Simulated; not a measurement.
# Ca2Ni2N2, a composed functional: a self-consistent calculation at fixed positions

Program: an electronic-structure code (development build), plane waves with its own PAW datasets. The cell is a slab in vacuum. It was generated, and needn't be a real material.

## Input

Lengths are in Å, energies in eV and positions fractional. Keys for the starting density, mixing and convergence are left out.

```yaml
crystal:
  lattice:
    - [7.020773, 0.0, 0.0]
    - [-0.015984, -3.569131, 0.0]
    - [0.0, 0.0, 18.92216623]
  atoms:
    - { symbol: Ca, position: [0.239981, 0.00693, 0.55079139] }
    - { symbol: Ca, position: [0.740695, 0.983615, 0.54016914] }
    - { symbol: Ni, position: [0.992774, 0.496025, 0.45291435] }
    - { symbol: Ni, position: [0.493218, 0.530456, 0.45463666] }
    - { symbol: "N", position: [0.992493, 0.517808, 0.54275871] }
    - { symbol: "N", position: [0.49324, 0.986088, 0.44920861] }
kpoints:
  mp_grid: { grid: [3, 5, 1], shift: [0.5, 0.0, 0.0] }
magnetization:
  spin_polarized: false
scf:
  occupations: { method: methfessel_paxton, width: 0.2198 }
  lower_state_search: "off"
hamiltonian:
  pseudopotentials: { kind: paw }
  xc: { exchange: { slater: 0.32, rpbe: 0.68 }, correlation: lda }
efield:
  axis: 3
  dipole_correction: true
basis:
  ecutwfc: 420
```

## Result

- Free energy: -16097.4779 eV per cell, -2682.9130 eV per atom (its zero depends on the PAW datasets)
- Energy extrapolated to zero smearing: -16097.4787 eV per cell
- Valence electrons: 66
- k-points at the start of the run: 8
- Spin: not polarised

Electrons near each atom are the smooth valence density's integral over a sphere (radii in Å: Ca 1.40, Ni 1.38, N 1.02). The spheres may overlap, only waves up to 11 Å⁻¹ are summed, and the values aren't ionic charges.

| Atom | Electrons |
|---|---|
| Ca 1 | 8.49 |
| Ca 2 | 8.52 |
| Ni 3 | 17.81 |
| Ni 4 | 18.37 |
| N 5 | 4.86 |
| N 6 | 4.93 |

Long-wave Fourier components of the smooth valence density, as the integral over the cell of the density times exp(-iG·r), in electrons:

| h k l | d, Å | Re | Im |
|---|---|---|---|
| 0 0 1 | 18.922 | -62.5 | -5.02 |
| 0 0 2 | 9.461 | 52.7 | 9.65 |
| 1 0 0 | 7.021 | 0.09 | 0.10 |
| 1 0 1 | 6.582 | 0.29 | 2.47 |
| 1 0 -1 | 6.582 | -0.55 | -2.98 |
| 0 0 3 | 6.307 | -38.7 | -13.4 |
| 1 0 2 | 5.638 | -0.50 | -4.39 |
| 1 0 -2 | 5.638 | 0.88 | 5.69 |
| 0 0 4 | 4.731 | 22.6 | 15.8 |
| 1 0 3 | 4.692 | 0.52 | 5.44 |
| 1 0 -3 | 4.692 | -0.92 | -7.79 |
| 1 0 4 | 3.923 | -0.37 | -5.60 |
| 1 0 -4 | 3.923 | 0.60 | 8.97 |
| 0 0 5 | 3.784 | -6.55 | -16.5 |

This state isn't known to be the ground state. Spin polarisation was switched off, and a magnetic state may lie much lower.
